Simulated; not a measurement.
# Ta2, r2SCANh: a self-consistent calculation at fixed positions

Program: an electronic-structure code (development build), plane waves with its own PAW datasets. The cell is strained, with displaced atoms. It was generated, and needn't be a real material.

## Input

Lengths are in Å, energies in eV and positions fractional. Keys for the starting density, mixing and convergence are left out.

```yaml
crystal:
  lattice:
    - [-3.274931, 0.036165, 3.2599]
    - [1.637101, -1.638582, 1.611503]
    - [1.640823, 1.68219, 1.651389]
  atoms:
    - { symbol: Ta, position: [0.978829, 0.972805, 0.023167] }
    - { symbol: Ta, position: [0.506248, 0.497454, 0.44143] }
kpoints:
  mp_grid: { grid: [3, 4, 4], shift: [0, 0, 0] }
magnetization:
  spin_polarized: false
scf:
  occupations: { method: fermi_dirac }
hamiltonian:
  pseudopotentials: { kind: paw }
  xc: r2scanh
basis:
  ecutwfc: 500
```

## Result

The hybrid ran on the mesh above. Its free energy and density were then corrected to a 4×7×7 mesh, by adding the change that an r2SCAN run showed between the two meshes.

- Free energy: -19884.9265 eV per cell, -9942.4633 eV per atom (its zero depends on the PAW datasets)
- Valence electrons: 26
- k-points at the start of the run: 26
- Spin: not polarised

Electrons near each atom are the smooth valence density's integral over a sphere (radii in Å: Ta 1.40). The spheres may overlap, only waves up to 11 Å⁻¹ are summed, and the values aren't ionic charges.

| Atom | Electrons |
|---|---|
| Ta 1 | 11.41 |
| Ta 2 | 11.41 |

Long-wave Fourier components of the smooth valence density, as its integral over the cell times exp(-iG·r), in electrons:

| h k l | d, Å | Re | Im |
|---|---|---|---|
| 1 0 0 | 4.620 | -0.08 | 1.66 |
| 0 0 1 | 2.721 | 0.33 | -2.92 |
| 0 1 0 | 2.673 | -0.08 | 0.85 |
| 1 0 1 | 2.355 | 9.05 | 1.44 |
| 1 0 -1 | 2.335 | 8.56 | -0.55 |
| 1 -1 0 | 2.329 | 9.07 | -0.42 |
| 0 1 1 | 2.312 | 8.62 | 1.79 |
| 2 0 0 | 2.310 | 8.78 | 0.83 |
| 1 1 0 | 2.299 | 8.63 | 1.22 |
| 1 -1 -1 | 2.072 | 0.30 | 1.89 |
| 1 1 1 | 2.064 | 0.17 | -0.64 |
| 2 0 1 | 1.770 | 0.10 | -0.46 |
| 2 -1 0 | 1.761 | 0.00 | 0.48 |
| 2 0 -1 | 1.753 | 0.04 | 2.11 |

This state isn't known to be the ground state.
